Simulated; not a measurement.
# Os2B2La, PBEsol: a self-consistent calculation at fixed positions

Program: an electronic-structure code (development build), plane waves with its own PAW datasets. The cell is a known structure type with other elements put in, then strained and with its atoms displaced. It was generated, and needn't be a real material.

## Input

Lengths are in Å, energies in eV and positions fractional. Keys for the starting density, mixing and convergence are left out.

```yaml
crystal:
  lattice:
    - [0.028026, 3.900669, 0.0072]
    - [3.89895, 0.028026, -0.047554]
    - [2.020451, 1.955723, -4.588092]
  atoms:
    - { symbol: Os, position: [0.757382, 0.276302, 0.504061] }
    - { symbol: Os, position: [0.253191, 0.742477, 0.491308] }
    - { symbol: B, position: [0.381908, 0.41218, 0.227931] }
    - { symbol: B, position: [0.609513, 0.634151, 0.758675] }
    - { symbol: La, position: [0.008311, 0.00773, 0.982055] }
kpoints:
  mp_grid: { grid: [5, 5, 4], shift: [0.5, 0.0, 0.5] }
magnetization:
  spin_polarized: false
scf:
  occupations: { method: cold, width: 0.0262 }
  lower_state_search: "off"
hamiltonian:
  pseudopotentials: { kind: paw }
  xc: pbesol
basis:
  ecutwfc: 420
```

## Result

- Free energy: -28969.1627 eV per cell, -5793.8325 eV per atom (its zero depends on the PAW datasets)
- Energy extrapolated to zero smearing: -28969.1628 eV per cell
- Valence electrons: 49
- k-points at the start of the run: 50
- Spin: not polarised

Electrons near each atom are the smooth valence density's integral over a sphere (radii in Å: Os 1.40, B 1.15, La 1.40). The spheres may overlap, only waves up to 11 Å⁻¹ are summed, and the values aren't ionic charges.

| Atom | Electrons |
|---|---|
| Os 1 | 15.20 |
| Os 2 | 15.20 |
| B 3 | 2.85 |
| B 4 | 2.89 |
| La 5 | 8.51 |

Long-wave Fourier components of the smooth valence density, as its integral over the cell times exp(-iG·r), in electrons:

| h k l | d, Å | Re | Im |
|---|---|---|---|
| 0 0 1 | 4.567 | -17.5 | 0.45 |
| 0 1 1 | 3.617 | 6.05 | 0.47 |
| 1 0 0 | 3.592 | 2.98 | -0.36 |
| 1 0 1 | 3.582 | 1.66 | 0.17 |
| 0 1 0 | 3.553 | 0.40 | 0.26 |
| 1 1 1 | 2.777 | -10.6 | 1.14 |
| 1 -1 0 | 2.737 | -10.7 | 0.00 |
| 0 1 2 | 2.429 | 1.02 | 0.45 |
| 1 0 -1 | 2.405 | 3.84 | -0.43 |
| 1 0 2 | 2.395 | 4.78 | 0.53 |
| 1 1 2 | 2.389 | 15.9 | -0.54 |
| 0 1 -1 | 2.371 | 4.22 | -0.63 |
| 1 -1 -1 | 2.369 | 15.9 | -0.12 |
| 1 1 0 | 2.357 | 15.9 | -1.50 |

This state isn't known to be the ground state.
